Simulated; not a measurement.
# In2Te4Ag2, PBE: a self-consistent calculation at fixed positions

Program: an electronic-structure code (development build), plane waves with its own PAW datasets. The cell is a crystal's, with a point defect. It was generated, and needn't be a real material.

## Input

Lengths are in Å, energies in eV and positions fractional. Keys for the starting density, mixing and convergence are left out.

```yaml
crystal:
  lattice:
    - [-0.075026, 6.452066, 0.078767]
    - [6.666605, -0.075026, 0.067041]
    - [3.230311, 3.111589, -6.190661]
  atoms:
    - { symbol: In, position: [0.503619, 0.485199, 0.99779] }
    - { symbol: In, position: [0.241882, 0.765532, 0.502208] }
    - { symbol: Te, position: [0.379765, 0.392535, 0.745735] }
    - { symbol: Te, position: [0.612341, 0.130877, 0.251679] }
    - { symbol: Ag, position: [0.868604, 0.86025, 0.74774] }
    - { symbol: Te, position: [0.12801, 0.623795, 0.263702] }
    - { symbol: Te, position: [0.001645, 0.981678, 0.009151] }
    - { symbol: Ag, position: [0.756007, 0.25113, 0.509011] }
kpoints:
  mp_grid: { grid: [3, 3, 3], shift: [0.5, 0.0, 0.5] }
magnetization:
  spin_polarized: false
scf:
  occupations: { method: gaussian, width: 0.0526 }
  lower_state_search: "off"
hamiltonian:
  pseudopotentials: { kind: paw }
  xc: pbe
basis:
  ecutwfc: 420
```

## Result

- Free energy: -54295.0086 eV per cell, -6786.8761 eV per atom (its zero depends on the PAW datasets)
- Energy extrapolated to zero smearing: -54295.0055 eV per cell
- Valence electrons: 128
- k-points at the start of the run: 14
- Spin: not polarised

Electrons near each atom are the smooth valence density's integral over a sphere (radii in Å: In 1.40, Te 1.40, Ag 1.40). The spheres may overlap, only waves up to 11 Å⁻¹ are summed, and the values aren't ionic charges.

| Atom | Electrons |
|---|---|
| In 1 | 11.55 |
| In 2 | 11.55 |
| Te 3 | 14.17 |
| Te 4 | 14.16 |
| Ag 5 | 18.05 |
| Te 6 | 14.18 |
| Te 7 | 14.05 |
| Ag 8 | 17.98 |

Long-wave Fourier components of the smooth valence density, as its integral over the cell times exp(-iG·r), in electrons:

| h k l | d, Å | Re | Im |
|---|---|---|---|
| 0 0 1 | 6.261 | -5.26 | 3.87 |
| 0 1 0 | 5.935 | 3.26 | -1.31 |
| 0 1 1 | 5.832 | -1.68 | 5.50 |
| 1 0 0 | 5.792 | 4.47 | 8.21 |
| 1 0 1 | 5.676 | -4.08 | -3.31 |
| 1 -1 0 | 4.689 | 0.02 | -4.74 |
| 1 1 1 | 4.582 | -6.58 | 1.85 |
| 1 -1 -1 | 3.759 | 44.8 | -47.7 |
| 1 1 0 | 3.755 | 42.5 | 48.2 |
| 1 -1 1 | 3.747 | 42.4 | 44.6 |
| 1 1 2 | 3.642 | 41.8 | -48.7 |
| 0 1 -1 | 3.571 | 5.78 | 5.23 |
| 1 0 -1 | 3.545 | 4.93 | -6.49 |
| 0 1 2 | 3.505 | 0.00 | -11.1 |

This state isn't known to be the ground state.
